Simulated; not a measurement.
# Pt2Ba2Ni, a composed functional: a self-consistent calculation at fixed positions

Program: an electronic-structure code (development build), plane waves with its own PAW datasets. The cell is a crystal's, with a point defect. It was generated, and needn't be a real material.

## Input

Lengths are in Å, energies in eV and positions fractional. Keys for the starting density, mixing and convergence are left out.

```yaml
crystal:
  lattice:
    - [2.651185, 4.700148, -0.089607]
    - [-2.491067, 4.607704, -0.003862]
    - [-0.0919, -0.057838, 5.652061]
  atoms:
    - { symbol: Pt, position: [0.002865, 0.990432, 0.986018] }
    - { symbol: Pt, position: [0.021971, 0.973036, 0.500748] }
    - { symbol: Ba, position: [0.36245, 0.326417, 0.262237] }
    - { symbol: Ba, position: [0.615904, 0.666444, 0.756425] }
    - { symbol: Ni, position: [0.304736, 0.356707, 0.742803] }
kpoints:
  mp_grid: { grid: [4, 4, 3], shift: [0.0, 0.5, 0.0] }
magnetization:
  spin_polarized: false
scf:
  occupations: { method: fermi_dirac }
  lower_state_search: "off"
hamiltonian:
  pseudopotentials: { kind: paw }
  xc: { exchange: { slater: 0.44, pbe: 0.56 }, correlation: vwn5 }
basis:
  ecutwfc: 420
```

## Result

- Free energy: -42557.3184 eV per cell, -8511.4637 eV per atom (its zero depends on the PAW datasets)
- Energy extrapolated to zero smearing: -42557.2704 eV per cell
- Valence electrons: 74
- k-points at the start of the run: 24
- Spin: not polarised

Electrons near each atom are the smooth valence density's integral over a sphere (radii in Å: Pt 1.40, Ba 1.40, Ni 1.38). The spheres may overlap, only waves up to 11 Å⁻¹ are summed, and the values aren't ionic charges.

| Atom | Electrons |
|---|---|
| Pt 1 | 16.88 |
| Pt 2 | 16.90 |
| Ba 3 | 7.46 |
| Ba 4 | 7.46 |
| Ni 5 | 17.38 |

Long-wave Fourier components of the smooth valence density, as its integral over the cell times exp(-iG·r), in electrons:

| h k l | d, Å | Re | Im |
|---|---|---|---|
| 0 0 1 | 5.649 | -1.07 | 18.0 |
| 1 1 0 | 4.651 | 17.2 | 14.4 |
| 1 0 0 | 4.565 | 15.1 | -17.9 |
| 0 1 0 | 4.433 | 12.9 | -9.29 |
| 1 1 -1 | 3.625 | 4.16 | 4.94 |
| 1 0 -1 | 3.619 | -6.91 | 6.91 |
| 1 1 1 | 3.557 | -3.50 | -6.81 |
| 0 1 1 | 3.519 | 4.16 | -8.57 |
| 1 0 1 | 3.486 | 7.82 | -1.79 |
| 0 1 -1 | 3.456 | -3.11 | 7.76 |
| 0 0 2 | 2.825 | 1.11 | 1.20 |
| 2 1 0 | 2.696 | 36.8 | 2.60 |
| 1 2 0 | 2.615 | 36.1 | 1.93 |
| 1 -1 0 | 2.569 | 34.5 | 0.70 |

This state isn't known to be the ground state.
